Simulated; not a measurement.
# Se4Tl2Fe2, a composed functional: a self-consistent calculation at fixed positions

Program: an electronic-structure code (development build), plane waves with its own PAW datasets. The cell is disordered. It was generated, and needn't be a real material.

## Input

Lengths are in Å, energies in eV and positions fractional. Keys for the starting density, mixing and convergence are left out.

```yaml
crystal:
  lattice:
    - [5.358589, -0.870278, 0.384616]
    - [-0.046069, 6.836595, -0.207716]
    - [-0.816312, -1.284612, 5.689651]
  atoms:
    - { symbol: Se, position: [0.141445, 0.251318, 0.758927] }
    - { symbol: Se, position: [0.382677, 0.642329, 0.721866] }
    - { symbol: Tl, position: [0.609693, 0.088246, 0.835652] }
    - { symbol: Tl, position: [0.077228, 0.920867, 0.017886] }
    - { symbol: Fe, position: [0.855368, 0.533016, 0.618025] }
    - { symbol: Fe, position: [0.68091, 0.58278, 0.109567] }
    - { symbol: Se, position: [0.18913, 0.591338, 0.253002] }
    - { symbol: Se, position: [0.440098, 0.264002, 0.3218] }
kpoints:
  mp_grid: { grid: [4, 3, 3], shift: [0.5, 0.0, 0.5] }
magnetization:
  spin_polarized: false
scf:
  occupations: { method: fermi_dirac }
  lower_state_search: "off"
hamiltonian:
  pseudopotentials: { kind: paw }
  xc: { exchange: r2scan, correlation: pbe }
basis:
  ecutwfc: 500
```

## Result

- Free energy: -53786.6507 eV per cell, -6723.3313 eV per atom (its zero depends on the PAW datasets)
- Energy extrapolated to zero smearing: -53786.5127 eV per cell
- Valence electrons: 122
- k-points at the start of the run: 18
- Spin: not polarised

Electrons near each atom are the smooth valence density's integral over a sphere (radii in Å: Se 1.40, Tl 1.40, Fe 1.40). The spheres may overlap, only waves up to 11 Å⁻¹ are summed, and the values aren't ionic charges.

| Atom | Electrons |
|---|---|
| Se 1 | 14.86 |
| Se 2 | 14.86 |
| Tl 3 | 11.20 |
| Tl 4 | 11.22 |
| Fe 5 | 14.91 |
| Fe 6 | 14.91 |
| Se 7 | 14.81 |
| Se 8 | 14.85 |

Long-wave Fourier components of the smooth valence density, as its integral over the cell times exp(-iG·r), in electrons:

| h k l | d, Å | Re | Im |
|---|---|---|---|
| 0 1 0 | 6.518 | -30.7 | -0.15 |
| 0 0 1 | 5.691 | 8.32 | 9.62 |
| 1 0 0 | 5.348 | -5.35 | -12.6 |
| 0 1 -1 | 4.961 | 10.1 | -0.38 |
| 1 -1 0 | 4.563 | 5.45 | -9.18 |
| 1 0 -1 | 4.059 | 3.89 | -3.20 |
| 0 1 1 | 3.829 | 18.8 | 15.3 |
| 1 1 0 | 3.808 | -3.65 | 1.56 |
| 1 -1 1 | 3.772 | -10.6 | -4.86 |
| 1 0 1 | 3.753 | -1.19 | 10.2 |
| 1 1 -1 | 3.515 | -10.8 | 0.87 |
| 1 -1 -1 | 3.380 | 30.7 | 3.25 |
| 0 2 0 | 3.259 | 3.75 | -34.8 |
| 0 2 -1 | 3.203 | 1.57 | 2.12 |

This state isn't known to be the ground state.
